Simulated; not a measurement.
# Si4As4Ta4, PBE: a self-consistent calculation at fixed positions

Program: an electronic-structure code (development build), plane waves with its own PAW datasets. The cell is strained, with displaced atoms. It was generated, and needn't be a real material.

## Input

Lengths are in Å, energies in eV and positions fractional. Keys for the starting density, mixing and convergence are left out.

```yaml
crystal:
  lattice:
    - [6.892754, -0.0106, 0.029021]
    - [-0.0053, 3.437382, -0.005624]
    - [3.478961, -0.017929, 7.752581]
  atoms:
    - { symbol: Si, position: [0.987274, 0.050582, 0.004138] }
    - { symbol: Si, position: [0.519764, 0.972988, 0.992895] }
    - { symbol: Si, position: [0.251003, 0.510523, 0.015758] }
    - { symbol: Si, position: [0.769639, 0.515929, 0.001655] }
    - { symbol: As, position: [0.434065, 0.990241, 0.613496] }
    - { symbol: As, position: [0.96176, 0.012449, 0.591197] }
    - { symbol: As, position: [0.3092, 0.474462, 0.367708] }
    - { symbol: As, position: [0.819457, 0.533647, 0.365376] }
    - { symbol: Ta, position: [0.14779, 0.019602, 0.248576] }
    - { symbol: Ta, position: [0.601127, 0.985379, 0.270484] }
    - { symbol: Ta, position: [0.143568, 0.487715, 0.753737] }
    - { symbol: Ta, position: [0.622651, 0.52757, 0.745133] }
kpoints:
  mp_grid: { grid: [3, 5, 3], shift: [0.0, 0.5, 0.5] }
magnetization:
  spin_polarized: false
scf:
  occupations: { method: fermi_dirac }
  lower_state_search: "off"
hamiltonian:
  pseudopotentials: { kind: paw }
  xc: pbe
basis:
  ecutwfc: 420
```

## Result

- Free energy: -61700.1360 eV per cell, -5141.6780 eV per atom (its zero depends on the PAW datasets)
- Energy extrapolated to zero smearing: -61700.0836 eV per cell
- Valence electrons: 128
- k-points at the start of the run: 23
- Spin: not polarised

Electrons near each atom are the smooth valence density's integral over a sphere (radii in Å: Si 1.40, As 1.40, Ta 1.40). The spheres may overlap, only waves up to 11 Å⁻¹ are summed, and the values aren't ionic charges.

| Atom | Electrons |
|---|---|
| Si 1 | 4.05 |
| Si 2 | 4.01 |
| Si 3 | 4.02 |
| Si 4 | 4.04 |
| As 5 | 14.51 |
| As 6 | 14.25 |
| As 7 | 14.65 |
| As 8 | 14.34 |
| Ta 9 | 11.75 |
| Ta 10 | 11.58 |
| Ta 11 | 11.49 |
| Ta 12 | 11.37 |

Long-wave Fourier components of the smooth valence density, as its integral over the cell times exp(-iG·r), in electrons:

| h k l | d, Å | Re | Im |
|---|---|---|---|
| 0 0 1 | 7.738 | -29.2 | -4.25 |
| 1 0 1 | 6.316 | -0.16 | 0.28 |
| 1 0 0 | 6.277 | -1.43 | -5.23 |
| 1 0 2 | 4.147 | 2.71 | 2.87 |
| 1 0 -1 | 4.113 | -0.54 | 1.50 |
| 0 0 2 | 3.869 | -22.0 | 2.57 |
| 2 0 1 | 3.446 | 0.16 | 0.21 |
| 0 1 0 | 3.437 | 0.37 | 0.89 |
| 2 0 2 | 3.158 | 6.31 | -0.12 |
| 0 1 -1 | 3.145 | -3.29 | -0.33 |
| 2 0 0 | 3.138 | 0.57 | 0.60 |
| 0 1 1 | 3.138 | -4.22 | -0.10 |
| 1 -1 1 | 3.024 | -5.10 | -0.01 |
| 1 -1 0 | 3.017 | 4.34 | 0.75 |

This state isn't known to be the ground state.
